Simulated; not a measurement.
# CsCdN3O6, r2SCAN: a self-consistent calculation at fixed positions

Program: an electronic-structure code (development build), plane waves with its own PAW datasets. The cell is a known structure type with other elements put in, at an estimated volume. It was generated, and needn't be a real material.

## Input

Lengths are in Å, energies in eV and positions fractional. Keys for the starting density, mixing and convergence are left out.

```yaml
crystal:
  lattice:
    - [5.359939, 0.0, 0.0]
    - [0.0, 5.359939, 0.0]
    - [0.0, 0.0, 5.359939]
  atoms:
    - { symbol: Cs, position: [0.0, 0.0, 0.0] }
    - { symbol: Cd, position: [0.5, 0.5, 0.5] }
    - { symbol: "N", position: [0.0, 0.5, 0.5] }
    - { symbol: "N", position: [0.5, 0.0, 0.5] }
    - { symbol: "N", position: [0.5, 0.5, 0.0] }
    - { symbol: O, position: [0.0, 0.24, 0.5] }
    - { symbol: O, position: [0.0, 0.76, 0.5] }
    - { symbol: O, position: [0.5, 0.0, 0.24] }
    - { symbol: O, position: [0.5, 0.0, 0.76] }
    - { symbol: O, position: [0.24, 0.5, 0.0] }
    - { symbol: O, position: [0.76, 0.5, 0.0] }
kpoints:
  mp_grid: { grid: [4, 4, 4], shift: [0.0, 0.0, 0.0] }
magnetization:
  spin_polarized: false
scf:
  occupations: { method: fermi_dirac }
  lower_state_search: "off"
hamiltonian:
  pseudopotentials: { kind: paw }
  xc: r2scan
basis:
  ecutwfc: 500
```

## Result

- Free energy: -18495.5757 eV per cell, -1681.4160 eV per atom (its zero depends on the PAW datasets)
- Energy extrapolated to zero smearing: -18495.3593 eV per cell
- Valence electrons: 80
- k-points at the start of the run: 11
- Spin: not polarised

Electrons near each atom are the smooth valence density's integral over a sphere (radii in Å: Cs 1.40, Cd 1.40, N 1.02, O 0.95). The spheres may overlap, only waves up to 11 Å⁻¹ are summed, and the values aren't ionic charges.

| Atom | Electrons |
|---|---|
| Cs 1 | 6.73 |
| Cd 2 | 18.48 |
| N 3 | 5.13 |
| N 4 | 5.13 |
| N 5 | 5.13 |
| O 6 | 5.60 |
| O 7 | 5.60 |
| O 8 | 5.60 |
| O 9 | 5.60 |
| O 10 | 5.60 |
| O 11 | 5.60 |

Long-wave Fourier components of the smooth valence density, as its integral over the cell times exp(-iG·r), in electrons:

| h k l | d, Å | Re | Im |
|---|---|---|---|
| 0 0 1 | 5.360 | -14.6 | 0.00 |
| 0 1 0 | 5.360 | -14.6 | 0.00 |
| 1 0 0 | 5.360 | -14.6 | 0.00 |
| 0 1 1 | 3.790 | 6.27 | 0.00 |
| 0 1 -1 | 3.790 | 6.27 | 0.00 |
| 1 0 1 | 3.790 | 6.27 | 0.00 |
| 1 0 -1 | 3.790 | 6.27 | 0.00 |
| 1 1 0 | 3.790 | 6.27 | 0.00 |
| 1 -1 0 | 3.790 | 6.27 | 0.00 |
| 1 1 1 | 3.095 | -2.69 | 0.00 |
| 1 1 -1 | 3.095 | -2.69 | 0.00 |
| 1 -1 1 | 3.095 | -2.69 | 0.00 |
| 1 -1 -1 | 3.095 | -2.69 | 0.00 |
| 0 0 2 | 2.680 | 30.8 | 0.00 |

This state isn't known to be the ground state.
